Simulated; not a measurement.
# Tb2C4, PBE: a self-consistent calculation at fixed positions

Program: an electronic-structure code (development build), plane waves with its own PAW datasets. The cell is a known structure type with other elements put in, at an estimated volume. It was generated, and needn't be a real material.

## Input

Lengths are in Å, energies in eV and positions fractional. Keys for the starting density, mixing and convergence are left out.

```yaml
crystal:
  lattice:
    - [3.85497906, 3.85497906, 0.0]
    - [5.78246909, 1.92749004, -3.21999576]
    - [1.92749004, 5.78246909, -3.21999576]
  atoms:
    - { symbol: Tb, position: [0.0, 0.0, 0.0], spin: 6.0 }
    - { symbol: Tb, position: [0.5, 0.5, 0.5], spin: 6.0 }
    - { symbol: C, position: [0.306, 0.097, 0.097], spin: 0.0 }
    - { symbol: C, position: [0.806, 0.597, 0.597], spin: 0.0 }
    - { symbol: C, position: [0.194, 0.403, 0.403], spin: 0.0 }
    - { symbol: C, position: [0.694, 0.903, 0.903], spin: 0.0 }
kpoints:
  mp_grid: { grid: [6, 4, 4], shift: [0.5, 0.5, 0.5] }
magnetization:
  spin_polarized: true
scf:
  occupations: { method: methfessel_paxton, width: 0.063 }
hamiltonian:
  pseudopotentials: { kind: paw }
  xc: pbe
basis:
  ecutwfc: 420
```

## Result

- Free energy: -20891.8853 eV per cell, -3481.9809 eV per atom (its zero depends on the PAW datasets)
- Energy extrapolated to zero smearing: -20891.8858 eV per cell
- Valence electrons: 54
- k-points at the start of the run: 48 (the crystal's symmetry wasn't imposed)
- Spin: collinear
- Total spin moment of the cell: about 11.3 μB

Electrons near each atom are the smooth valence density's integral over a sphere (radii in Å: Tb 1.40, C 1.06). The spheres may overlap, only waves up to 11 Å⁻¹ are summed, and the values aren't ionic charges. The spin moments are the program's own, from other spheres that don't overlap.

| Atom | Electrons | Spin moment, μB |
|---|---|---|
| Tb 1 | 16.67 | 5.67 |
| Tb 2 | 16.67 | 5.67 |
| C 3 | 4.29 | -0.01 |
| C 4 | 4.29 | -0.01 |
| C 5 | 4.29 | -0.01 |
| C 6 | 4.29 | -0.01 |

Long-wave Fourier components of the smooth valence density, as its integral over the cell times exp(-iG·r), in electrons:

| h k l | d, Å | Re | Im |
|---|---|---|---|
| 1 2 1 | 3.308 | 16.2 | 0.00 |
| 1 1 2 | 3.308 | 16.2 | 0.00 |
| 1 0 1 | 3.308 | 16.2 | 0.00 |
| 1 1 0 | 3.308 | 16.2 | 0.00 |
| 0 1 1 | 3.220 | 27.3 | 0.00 |
| 2 2 2 | 2.726 | 30.1 | 0.00 |
| 0 1 -1 | 2.726 | 30.1 | 0.00 |
| 2 3 3 | 2.080 | 18.0 | 0.00 |
| 0 2 0 | 2.080 | 18.0 | 0.00 |
| 0 0 2 | 2.080 | 18.0 | 0.00 |
| 2 1 1 | 2.080 | 18.0 | 0.00 |
| 2 3 1 | 1.927 | 19.1 | 0.00 |
| 2 1 3 | 1.927 | 19.1 | 0.00 |
| 1 3 2 | 1.875 | 14.8 | 0.00 |

This state isn't known to be the ground state. An open f shell has many self-consistent states, and a run often ends in a higher one.
